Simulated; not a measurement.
# Mn12Dy, PBE: a self-consistent calculation at fixed positions

Program: an electronic-structure code (development build), plane waves with its own PAW datasets. The cell matches entry 8104223 of the Crystallography Open Database, at 1.001 times its volume per atom.

## Input

Lengths are in Å, energies in eV and positions fractional. Keys for the starting density, mixing and convergence are left out.

```yaml
crystal:
  lattice:
    - [0.0, 0.0, 4.764369]
    - [4.290733, -4.290733, 2.382184]
    - [4.290733, 4.290733, -2.382184]
  atoms:
    - { symbol: Mn, position: [0.0, 0.36, 0.36] }
    - { symbol: Mn, position: [0.36, 0.64, 0.36] }
    - { symbol: Mn, position: [0.0, 0.64, 0.64] }
    - { symbol: Mn, position: [0.64, 0.36, 0.64] }
    - { symbol: Mn, position: [0.5, 0.0, 0.5] }
    - { symbol: Mn, position: [0.5, 0.5, 0.0] }
    - { symbol: Mn, position: [0.0, 0.0, 0.5] }
    - { symbol: Mn, position: [0.0, 0.5, 0.0] }
    - { symbol: Mn, position: [0.5, 0.78, 0.78] }
    - { symbol: Mn, position: [0.28, 0.22, 0.78] }
    - { symbol: Mn, position: [0.5, 0.22, 0.22] }
    - { symbol: Mn, position: [0.72, 0.78, 0.22] }
    - { symbol: Dy, position: [0.0, 0.0, 0.0] }
kpoints:
  mp_grid: { grid: [4, 3, 3], shift: [0.5, 0.5, 0.5] }
magnetization:
  spin_polarized: false
scf:
  occupations: { method: fermi_dirac }
  lower_state_search: "off"
hamiltonian:
  pseudopotentials: { kind: paw }
  xc: pbe
basis:
  ecutwfc: 420
```

## Result

- Free energy: -57386.0897 eV per cell, -4414.3146 eV per atom (its zero depends on the PAW datasets)
- Energy extrapolated to zero smearing: -57385.3924 eV per cell
- Valence electrons: 200
- k-points at the start of the run: 12
- Spin: not polarised

Electrons near each atom are the smooth valence density's integral over a sphere (radii in Å: Mn 1.40, Dy 1.40). The spheres may overlap, only waves up to 11 Å⁻¹ are summed, and the values aren't ionic charges.

| Atom | Electrons |
|---|---|
| Mn 1 | 14.63 |
| Mn 2 | 14.63 |
| Mn 3 | 14.63 |
| Mn 4 | 14.63 |
| Mn 5 | 14.99 |
| Mn 6 | 14.99 |
| Mn 7 | 14.99 |
| Mn 8 | 14.99 |
| Mn 9 | 14.79 |
| Mn 10 | 14.79 |
| Mn 11 | 14.79 |
| Mn 12 | 14.79 |
| Dy 13 | 17.96 |

Long-wave Fourier components of the smooth valence density, as its integral over the cell times exp(-iG·r), in electrons:

| h k l | d, Å | Re | Im |
|---|---|---|---|
| 0 1 0 | 6.068 | -6.91 | 0.00 |
| 0 0 1 | 6.068 | -6.91 | 0.00 |
| 0 1 -1 | 4.291 | -12.1 | 0.00 |
| 0 1 1 | 4.291 | -12.1 | 0.00 |
| 1 0 0 | 4.165 | -4.85 | 0.00 |
| 1 0 -1 | 4.165 | -4.85 | 0.00 |
| 1 1 0 | 4.165 | -4.85 | 0.00 |
| 1 1 -1 | 4.165 | -4.85 | 0.00 |
| 0 2 0 | 3.034 | 7.86 | 0.00 |
| 0 0 2 | 3.034 | 7.86 | 0.00 |
| 1 0 1 | 2.989 | 10.9 | 0.00 |
| 1 1 1 | 2.989 | 10.9 | 0.00 |
| 1 2 0 | 2.989 | 10.9 | 0.00 |
| 1 2 -1 | 2.989 | 10.9 | 0.00 |

This state isn't known to be the ground state.
